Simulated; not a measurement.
# Au2Y2N2, PBE0: a self-consistent calculation at fixed positions

Program: an electronic-structure code (development build), plane waves with its own PAW datasets. The cell is a known structure type with other elements put in, at an estimated volume. It was generated, and needn't be a real material.

## Input

Lengths are in Å, energies in eV and positions fractional. Keys for the starting density, mixing and convergence are left out.

```yaml
crystal:
  lattice:
    - [2.069805, 3.585007, 0.0]
    - [-2.069805, 3.585007, 0.0]
    - [0.0, 0.0, 7.705061]
  atoms:
    - { symbol: Au, position: [0.0, 0.0, 0.0] }
    - { symbol: Au, position: [0.0, 0.0, 0.5] }
    - { symbol: "Y", position: [0.3333, 0.3334, 0.25] }
    - { symbol: "Y", position: [0.6666, 0.6667, 0.75] }
    - { symbol: "N", position: [0.3333, 0.3334, 0.75] }
    - { symbol: "N", position: [0.6666, 0.6667, 0.25] }
kpoints:
  mp_grid: { grid: [3, 3, 2], shift: [0, 0, 0] }
magnetization:
  spin_polarized: false
scf:
  occupations: { method: gaussian, width: 0.0113 }
hamiltonian:
  pseudopotentials: { kind: paw }
  xc: pbe0
basis:
  ecutwfc: 420
```

## Result

The hybrid ran on the mesh above. Its free energy and density were then corrected to a 5×5×3 mesh, by adding the change that a PBE run showed between the two meshes.

- Free energy: -34769.3155 eV per cell, -5794.8859 eV per atom (its zero depends on the PAW datasets)
- Valence electrons: 70
- k-points at the start of the run: 8
- Spin: not polarised

Electrons near each atom are the smooth valence density's integral over a sphere (radii in Å: Au 1.40, Y 1.40, N 1.02). The spheres may overlap, only waves up to 11 Å⁻¹ are summed, and the values aren't ionic charges.

| Atom | Electrons |
|---|---|
| Au 1 | 17.83 |
| Au 2 | 17.83 |
| Y 3 | 8.85 |
| Y 4 | 8.85 |
| N 5 | 4.58 |
| N 6 | 4.58 |

Long-wave Fourier components of the smooth valence density, as its integral over the cell times exp(-iG·r), in electrons:

| h k l | d, Å | Re | Im |
|---|---|---|---|
| 0 0 2 | 3.853 | 6.56 | 0.00 |
| 0 1 0 | 3.585 | 16.8 | 0.00 |
| 1 0 0 | 3.585 | 16.8 | 0.00 |
| 1 1 0 | 3.585 | 16.8 | 0.00 |
| 0 1 1 | 3.250 | -3.42 | 0.00 |
| 0 1 -1 | 3.250 | 3.42 | 0.00 |
| 1 0 1 | 3.250 | -3.42 | 0.00 |
| 1 0 -1 | 3.250 | 3.42 | 0.00 |
| 1 1 1 | 3.250 | 3.41 | 0.00 |
| 1 1 -1 | 3.250 | -3.41 | 0.00 |
| 0 1 2 | 2.624 | 28.1 | 0.00 |
| 0 1 -2 | 2.624 | 28.1 | 0.00 |
| 1 0 2 | 2.624 | 28.1 | 0.00 |
| 1 0 -2 | 2.624 | 28.1 | 0.00 |

This state isn't known to be the ground state.
